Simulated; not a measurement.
# Sm2Sb2, PBE: a self-consistent calculation at fixed positions

Program: an electronic-structure code (development build), plane waves with its own PAW datasets. The cell is disordered. It was generated, and needn't be a real material.

## Input

Lengths are in Å, energies in eV and positions fractional. Keys for the starting density, mixing and convergence are left out.

```yaml
crystal:
  lattice:
    - [5.516623, -0.521867, 0.608301]
    - [0.567292, 5.042188, 0.52223]
    - [0.728856, 0.191102, 4.632844]
  atoms:
    - { symbol: Sm, position: [0.989053, 0.167162, 0.408817] }
    - { symbol: Sm, position: [0.563362, 0.3901, 0.983984] }
    - { symbol: Sb, position: [0.006213, 0.75434, 0.979995] }
    - { symbol: Sb, position: [0.478628, 0.804184, 0.433075] }
kpoints:
  mp_grid: { grid: [4, 4, 4], shift: [0.5, 0.0, 0.5] }
magnetization:
  spin_polarized: false
scf:
  occupations: { method: fermi_dirac }
  lower_state_search: "off"
hamiltonian:
  pseudopotentials: { kind: paw }
  xc: pbe
basis:
  ecutwfc: 420
```

## Result

- Free energy: -29451.3052 eV per cell, -7362.8263 eV per atom (its zero depends on the PAW datasets)
- Energy extrapolated to zero smearing: -29450.5058 eV per cell
- Valence electrons: 62
- k-points at the start of the run: 32
- Spin: not polarised

Electrons near each atom are the smooth valence density's integral over a sphere (radii in Å: Sm 1.40, Sb 1.40). The spheres may overlap, only waves up to 11 Å⁻¹ are summed, and the values aren't ionic charges.

| Atom | Electrons |
|---|---|
| Sm 1 | 13.74 |
| Sm 2 | 13.74 |
| Sb 3 | 13.16 |
| Sb 4 | 13.14 |

Long-wave Fourier components of the smooth valence density, as its integral over the cell times exp(-iG·r), in electrons:

| h k l | d, Å | Re | Im |
|---|---|---|---|
| 1 0 0 | 5.386 | 1.07 | 3.69 |
| 0 1 0 | 5.036 | 1.03 | 5.10 |
| 0 0 1 | 4.479 | 2.73 | -8.45 |
| 1 0 1 | 3.982 | 0.98 | 3.37 |
| 1 -1 0 | 3.702 | 4.48 | -1.03 |
| 1 1 0 | 3.655 | 14.1 | -5.40 |
| 0 1 1 | 3.642 | -16.5 | -2.60 |
| 1 1 1 | 3.342 | -2.58 | 26.4 |
| 0 1 -1 | 3.114 | -11.9 | 6.38 |
| 1 0 -1 | 3.078 | 2.25 | 4.48 |
| 1 -1 1 | 2.943 | 13.4 | -29.6 |
| 1 -1 -1 | 2.772 | -4.55 | -28.2 |
| 2 0 0 | 2.693 | 29.1 | -2.97 |
| 2 0 1 | 2.624 | 1.86 | -14.4 |

This state isn't known to be the ground state.
